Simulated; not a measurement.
# HoS2Rb, PBE: a self-consistent calculation at fixed positions

Program: an electronic-structure code (development build), plane waves with its own PAW datasets. The cell is strained, with displaced atoms. It was generated, and needn't be a real material.

## Input

Lengths are in Å, energies in eV and positions fractional. Keys for the starting density, mixing and convergence are left out.

```yaml
crystal:
  lattice:
    - [2.009598, 3.448598, 0.000401]
    - [-1.991265, 3.438014, 0.006197]
    - [-0.017044, -2.288351, 7.532195]
  atoms:
    - { symbol: Ho, position: [0.50602, 0.530109, 0.497387], spin: 4, spin_axis: [1.0, 0.0, 0.0] }
    - { symbol: S, position: [0.195806, 0.336103, 0.675362] }
    - { symbol: S, position: [0.775066, 0.727145, 0.326794] }
    - { symbol: Rb, position: [0.947122, 0.979913, 0.021013] }
kpoints:
  mp_grid: { grid: [5, 5, 3], shift: [0.5, 0.0, 0.5] }
magnetization:
  noncollinear: true
  spin_orbit: false
  spin_spiral: { q: [0.483, 0.145, -0.166] }
scf:
  occupations: { method: fermi_dirac }
hamiltonian:
  pseudopotentials: { kind: paw }
  xc: pbe
basis:
  ecutwfc: 420
```

## Result

- Free energy: -16396.9096 eV per cell, -4099.2274 eV per atom (its zero depends on the PAW datasets)
- Energy extrapolated to zero smearing: -16396.9020 eV per cell
- Valence electrons: 42
- k-points at the start of the run: 38
- Spin: spinor wavefunctions

Electrons near each atom are the smooth valence density's integral over a sphere (radii in Å: Ho 1.40, S 1.32, Rb 1.40). The spheres may overlap, only waves up to 11 Å⁻¹ are summed, and the values aren't ionic charges. The spin moments are the program's own, under a smooth weight round each atom that overlaps its neighbours', so an atom can show some of a neighbour's spin and they needn't add up to the total. Each is in the spiral's frame at its atom.

| Atom | Electrons | Spin moment (x, y, z), μB |
|---|---|---|
| Ho 1 | 19.04 | 3.67, 0.00, 0.00 |
| S 2 | 5.45 | 0.01, 0.01, 0.00 |
| S 3 | 5.52 | 0.01, -0.03, 0.00 |
| Rb 4 | 7.49 | 0.00, 0.00, 0.00 |

Long-wave Fourier components of the smooth valence density, as its integral over the cell times exp(-iG·r), in electrons:

| h k l | d, Å | Re | Im |
|---|---|---|---|
| 0 0 1 | 7.534 | -16.5 | -1.27 |
| 0 0 2 | 3.767 | 16.1 | -0.81 |
| 1 0 0 | 3.426 | -8.35 | 2.32 |
| 0 1 0 | 3.414 | -11.7 | 3.81 |
| 1 1 -1 | 3.403 | -6.51 | 5.85 |
| 1 0 -1 | 3.316 | 12.4 | 0.71 |
| 0 1 -1 | 3.298 | 14.3 | -0.91 |
| 1 1 0 | 3.296 | 11.9 | -0.50 |
| 1 0 1 | 2.953 | 21.3 | 0.88 |
| 0 1 1 | 2.950 | 22.4 | -3.38 |
| 1 1 -2 | 2.938 | 18.5 | -0.94 |
| 1 0 -2 | 2.753 | -6.66 | 3.29 |
| 1 1 1 | 2.742 | -7.22 | 3.67 |
| 0 1 -2 | 2.739 | -4.67 | 3.37 |

This state isn't known to be the ground state. An open f shell has many self-consistent states, and a run often ends in a higher one.
